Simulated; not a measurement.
# Pb3, PBE: a self-consistent calculation at fixed positions

Program: an electronic-structure code (development build), plane waves with its own PAW datasets. The cell is a crystal's, with a point defect. It was generated, and needn't be a real material.

## Input

Lengths are in Å, energies in eV and positions fractional. Keys for the starting density, mixing and convergence are left out.

```yaml
crystal:
  lattice:
    - [4.928665, -0.121889, 0.080342]
    - [-0.121889, 4.801397, -0.014655]
    - [0.080342, -0.014655, 4.575566]
  atoms:
    - { symbol: Pb, position: [0.010346, 0.507744, 0.507344] }
    - { symbol: Pb, position: [0.536521, 0.962677, 0.520946] }
    - { symbol: Pb, position: [0.492283, 0.520271, 0.013673] }
kpoints:
  mp_grid: { grid: [4, 4, 4], shift: [0.0, 0.5, 0.5] }
magnetization:
  spin_polarized: false
scf:
  occupations: { method: fermi_dirac }
  lower_state_search: "off"
hamiltonian:
  pseudopotentials: { kind: paw }
  xc: pbe
basis:
  ecutwfc: 420
```

## Result

- Free energy: -35718.6600 eV per cell, -11906.2200 eV per atom (its zero depends on the PAW datasets)
- Energy extrapolated to zero smearing: -35718.6191 eV per cell
- Valence electrons: 42
- k-points at the start of the run: 32
- Spin: not polarised

Electrons near each atom are the smooth valence density's integral over a sphere (radii in Å: Pb 1.40). The spheres may overlap, only waves up to 11 Å⁻¹ are summed, and the values aren't ionic charges.

| Atom | Electrons |
|---|---|
| Pb 1 | 11.96 |
| Pb 2 | 11.98 |
| Pb 3 | 12.00 |

Long-wave Fourier components of the smooth valence density, as its integral over the cell times exp(-iG·r), in electrons:

| h k l | d, Å | Re | Im |
|---|---|---|---|
| 1 0 0 | 4.922 | -10.5 | 1.22 |
| 0 1 0 | 4.797 | -10.8 | 4.33 |
| 0 0 1 | 4.574 | -10.3 | 0.94 |
| 1 -1 0 | 3.524 | -7.83 | 5.53 |
| 1 0 1 | 3.408 | -8.88 | -1.73 |
| 1 1 0 | 3.353 | -8.22 | 0.23 |
| 0 1 -1 | 3.318 | -7.65 | -2.62 |
| 0 1 1 | 3.302 | -7.98 | 0.11 |
| 1 0 -1 | 3.296 | -8.10 | -1.74 |
| 1 -1 1 | 2.830 | 19.8 | -3.74 |
| 1 -1 -1 | 2.755 | 19.8 | -0.26 |
| 1 1 1 | 2.729 | 19.9 | -3.01 |
| 1 1 -1 | 2.679 | 19.6 | 0.50 |
| 2 0 0 | 2.461 | 16.9 | -2.79 |

This state isn't known to be the ground state.
